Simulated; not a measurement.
# ReTmO6Rb2, r2SCAN: a self-consistent calculation at fixed positions

Program: an electronic-structure code (development build), plane waves with its own PAW datasets. The cell is a known structure type with other elements put in, at an estimated volume. It was generated, and needn't be a real material.

## Input

Lengths are in Å, energies in eV and positions fractional. Keys for the starting density, mixing and convergence are left out.

```yaml
crystal:
  lattice:
    - [0.0, 4.331727, 4.331727]
    - [4.331727, 0.0, 4.331727]
    - [4.331727, 4.331727, 0.0]
  atoms:
    - { symbol: Re, position: [0.0, 0.0, 0.0] }
    - { symbol: Tm, position: [0.5, 0.5, 0.5] }
    - { symbol: O, position: [0.75, 0.25, 0.25] }
    - { symbol: O, position: [0.25, 0.75, 0.25] }
    - { symbol: O, position: [0.25, 0.75, 0.75] }
    - { symbol: O, position: [0.75, 0.25, 0.75] }
    - { symbol: O, position: [0.25, 0.25, 0.75] }
    - { symbol: O, position: [0.75, 0.75, 0.25] }
    - { symbol: Rb, position: [0.25, 0.25, 0.25] }
    - { symbol: Rb, position: [0.75, 0.75, 0.75] }
kpoints:
  mp_grid: { grid: [4, 4, 4], shift: [0.0, 0.0, 0.0] }
magnetization:
  spin_polarized: false
scf:
  occupations: { method: fermi_dirac, width: 0.0162 }
  lower_state_search: standard
hamiltonian:
  pseudopotentials: { kind: paw }
  xc: r2scan
basis:
  ecutwfc: 500
```

## Result

- Free energy: -33772.0934 eV per cell, -3377.2093 eV per atom (its zero depends on the PAW datasets)
- Energy extrapolated to zero smearing: -33772.0835 eV per cell
- Valence electrons: 92
- k-points at the start of the run: 36 (the crystal's symmetry wasn't imposed)
- Spin: not polarised

Electrons near each atom are the smooth valence density's integral over a sphere (radii in Å: Re 1.40, Tm 1.40, O 0.95, Rb 1.40). The spheres may overlap, only waves up to 11 Å⁻¹ are summed, and the values aren't ionic charges.

| Atom | Electrons |
|---|---|
| Re 1 | 12.99 |
| Tm 2 | 21.13 |
| O 3 | 5.58 |
| O 4 | 5.58 |
| O 5 | 5.58 |
| O 6 | 5.58 |
| O 7 | 5.58 |
| O 8 | 5.58 |
| Rb 9 | 7.50 |
| Rb 10 | 7.50 |

Long-wave Fourier components of the smooth valence density, as its integral over the cell times exp(-iG·r), in electrons:

| h k l | d, Å | Re | Im |
|---|---|---|---|
| 0 0 1 | 5.002 | -7.94 | 0.00 |
| 0 1 0 | 5.002 | -7.94 | 0.00 |
| 1 0 0 | 5.002 | -7.94 | 0.00 |
| 1 1 1 | 5.002 | -7.94 | 0.00 |
| 0 1 1 | 4.332 | 27.7 | 0.00 |
| 1 0 1 | 4.332 | 27.7 | 0.00 |
| 1 1 0 | 4.332 | 27.7 | 0.00 |
| 0 1 -1 | 3.063 | 23.3 | 0.00 |
| 1 0 -1 | 3.063 | 23.3 | 0.00 |
| 1 1 2 | 3.063 | 23.3 | 0.00 |
| 1 2 1 | 3.063 | 23.3 | 0.00 |
| 1 -1 0 | 3.063 | 23.3 | 0.00 |
| 2 1 1 | 3.063 | 23.3 | 0.00 |
| 0 1 2 | 2.612 | -7.61 | 0.00 |

This state isn't known to be the ground state.
